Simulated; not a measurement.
# Ag2ErIn, r2SCAN: a self-consistent calculation at fixed positions

Program: an electronic-structure code (development build), plane waves with its own PAW datasets. The cell is a known structure type with other elements put in, at an estimated volume. It was generated, and needn't be a real material.

## Input

Lengths are in Å, energies in eV and positions fractional. Keys for the starting density, mixing and convergence are left out.

```yaml
crystal:
  lattice:
    - [0.0, 3.43298338, 3.43298338]
    - [3.43298338, 0.0, 3.43298338]
    - [3.43298338, 3.43298338, 0.0]
  atoms:
    - { symbol: Ag, position: [0.25, 0.25, 0.25] }
    - { symbol: Ag, position: [0.75, 0.75, 0.75] }
    - { symbol: Er, position: [0.0, 0.0, 0.0] }
    - { symbol: In, position: [0.5, 0.5, 0.5] }
kpoints:
  mp_grid: { grid: [5, 5, 5], shift: [0.0, 0.0, 0.0] }
magnetization:
  spin_polarized: false
scf:
  occupations: { method: fermi_dirac }
  lower_state_search: standard
hamiltonian:
  pseudopotentials: { kind: paw }
  xc: r2scan
basis:
  ecutwfc: 500
```

## Result

- Free energy: -32917.7894 eV per cell, -8229.4474 eV per atom (its zero depends on the PAW datasets)
- Energy extrapolated to zero smearing: -32917.5723 eV per cell
- Valence electrons: 73
- k-points at the start of the run: 63 (the crystal's symmetry wasn't imposed)
- Spin: not polarised

Electrons near each atom are the smooth valence density's integral over a sphere (radii in Å: Ag 1.40, Er 1.40, In 1.40). The spheres may overlap, only waves up to 11 Å⁻¹ are summed, and the values aren't ionic charges.

| Atom | Electrons |
|---|---|
| Ag 1 | 18.17 |
| Ag 2 | 18.17 |
| Er 3 | 20.03 |
| In 4 | 11.52 |

Long-wave Fourier components of the smooth valence density, as its integral over the cell times exp(-iG·r), in electrons:

| h k l | d, Å | Re | Im |
|---|---|---|---|
| 0 1 0 | 3.964 | 7.57 | 0.00 |
| 1 0 0 | 3.964 | 7.57 | 0.00 |
| 0 0 1 | 3.964 | 7.57 | 0.00 |
| 1 1 1 | 3.964 | 7.57 | 0.00 |
| 0 1 1 | 3.433 | -3.46 | 0.00 |
| 1 0 1 | 3.433 | -3.46 | 0.00 |
| 1 1 0 | 3.433 | -3.46 | 0.00 |
| 1 -1 0 | 2.428 | 39.5 | 0.00 |
| 0 1 -1 | 2.428 | 39.5 | 0.00 |
| 1 0 -1 | 2.428 | 39.5 | 0.00 |
| 1 2 1 | 2.428 | 39.5 | 0.00 |
| 2 1 1 | 2.428 | 39.5 | 0.00 |
| 1 1 2 | 2.428 | 39.5 | 0.00 |
| 0 2 1 | 2.070 | 5.73 | 0.00 |

This state isn't known to be the ground state.
